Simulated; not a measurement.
# SiBaF6, PBE: a self-consistent calculation at fixed positions

Program: an electronic-structure code (development build), plane waves with its own PAW datasets. The cell is strained, with displaced atoms. It was generated, and needn't be a real material.

## Input

Lengths are in Å, energies in eV and positions fractional. Keys for the starting density, mixing and convergence are left out.

```yaml
crystal:
  lattice:
    - [4.661437, 0.045093, -0.053]
    - [-0.601673, 4.730335, 0.004049]
    - [-0.705322, -0.771975, 4.651404]
  atoms:
    - { symbol: Si, position: [0.040333, 0.00033, 0.00067] }
    - { symbol: Ba, position: [0.506972, 0.498261, 0.538307] }
    - { symbol: F, position: [0.718112, 0.763254, 0.101718] }
    - { symbol: F, position: [0.082026, 0.767922, 0.742091] }
    - { symbol: F, position: [0.725052, 0.126104, 0.780882] }
    - { symbol: F, position: [0.211473, 0.261776, 0.900088] }
    - { symbol: F, position: [0.29888, 0.942973, 0.257438] }
    - { symbol: F, position: [0.889007, 0.258831, 0.226207] }
kpoints:
  mp_grid: { grid: [4, 4, 4], shift: [0.0, 0.5, 0.5] }
magnetization:
  spin_polarized: false
scf:
  occupations: { method: fermi_dirac }
  lower_state_search: "off"
hamiltonian:
  pseudopotentials: { kind: paw }
  xc: pbe
basis:
  ecutwfc: 420
```

## Result

- Free energy: -11445.1106 eV per cell, -1430.6388 eV per atom (its zero depends on the PAW datasets)
- Energy extrapolated to zero smearing: -11445.1106 eV per cell
- Valence electrons: 56
- k-points at the start of the run: 32
- Spin: not polarised

Electrons near each atom are the smooth valence density's integral over a sphere (radii in Å: Si 1.40, Ba 1.40, F 0.96). The spheres may overlap, only waves up to 11 Å⁻¹ are summed, and the values aren't ionic charges.

| Atom | Electrons |
|---|---|
| Si 1 | 7.70 |
| Ba 2 | 7.34 |
| F 3 | 6.72 |
| F 4 | 6.85 |
| F 5 | 6.78 |
| F 6 | 6.88 |
| F 7 | 6.81 |
| F 8 | 6.77 |

Long-wave Fourier components of the smooth valence density, as the integral over the cell of the density times exp(-iG·r), in electrons:

| h k l | d, Å | Re | Im |
|---|---|---|---|
| 0 1 0 | 4.673 | 6.87 | -2.52 |
| 0 0 1 | 4.643 | 8.03 | 1.28 |
| 1 0 0 | 4.554 | 3.70 | 1.20 |
| 0 1 -1 | 3.600 | 4.70 | -0.01 |
| 1 0 -1 | 3.590 | 4.09 | -0.29 |
| 1 -1 0 | 3.522 | 2.12 | 0.71 |
| 0 1 1 | 3.054 | 6.19 | -3.69 |
| 1 1 0 | 3.051 | 3.57 | -2.99 |
| 1 0 1 | 2.993 | 6.55 | 3.55 |
| 1 1 -1 | 2.866 | 7.90 | -4.80 |
| 1 -1 -1 | 2.828 | 3.27 | 2.87 |
| 1 -1 1 | 2.784 | 6.17 | 5.19 |
| 0 2 0 | 2.336 | -12.7 | 1.38 |
| 0 0 2 | 2.321 | -13.2 | -0.47 |

This state isn't known to be the ground state.
